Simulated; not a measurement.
# TeRh, a composed functional: a self-consistent calculation at fixed positions

Program: an electronic-structure code (development build), plane waves with its own PAW datasets. The cell is a known structure type with other elements put in, at an estimated volume. It was generated, and needn't be a real material.

## Input

Lengths are in Å, energies in eV and positions fractional. Keys for the starting density, mixing and convergence are left out.

```yaml
crystal:
  lattice:
    - [0.0, 2.749621, 2.749621]
    - [2.749621, 0.0, 2.749621]
    - [2.749621, 2.749621, 0.0]
  atoms:
    - { symbol: Te, position: [0.5, 0.5, 0.5] }
    - { symbol: Rh, position: [0.0, 0.0, 0.0] }
kpoints:
  mp_grid: { grid: [3, 3, 3], shift: [0, 0, 0] }
magnetization:
  spin_polarized: false
scf:
  occupations: { method: fermi_dirac }
hamiltonian:
  pseudopotentials: { kind: paw }
  xc:
    exchange: hjs_pbesol
    correlation: pbesol
    exx: { coeff: 0.308, omega: 0.165 }
basis:
  ecutwfc: 420
```

## Result

The hybrid ran on the mesh above. Its free energy and density were then corrected to a 6×6×6 mesh, by adding the change that a PBEsol run showed between the two meshes.

- Free energy: -13296.2877 eV per cell, -6648.1438 eV per atom (its zero depends on the PAW datasets)
- Valence electrons: 33
- k-points at the start of the run: 4
- Spin: not polarised

Electrons near each atom are the smooth valence density's integral over a sphere (radii in Å: Te 1.40, Rh 1.40). The spheres may overlap, only waves up to 11 Å⁻¹ are summed, and the values aren't ionic charges.

| Atom | Electrons |
|---|---|
| Te 1 | 14.15 |
| Rh 2 | 16.27 |

Long-wave Fourier components of the smooth valence density, as its integral over the cell times exp(-iG·r), in electrons:

| h k l | d, Å | Re | Im |
|---|---|---|---|
| 0 0 1 | 3.175 | 1.46 | 0.00 |
| 0 1 0 | 3.175 | 1.46 | 0.00 |
| 1 0 0 | 3.175 | 1.46 | 0.00 |
| 1 1 1 | 3.175 | 1.46 | 0.00 |
| 0 1 1 | 2.750 | 18.5 | 0.00 |
| 1 0 1 | 2.750 | 18.5 | 0.00 |
| 1 1 0 | 2.750 | 18.5 | 0.00 |
| 1 2 1 | 1.944 | 12.2 | 0.00 |
| 2 1 1 | 1.944 | 12.2 | 0.00 |
| 0 1 -1 | 1.944 | 12.2 | 0.00 |
| 1 0 -1 | 1.944 | 12.2 | 0.00 |
| 1 1 2 | 1.944 | 12.2 | 0.00 |
| 1 -1 0 | 1.944 | 12.2 | 0.00 |
| 0 1 2 | 1.658 | 0.19 | 0.00 |

This state isn't known to be the ground state.
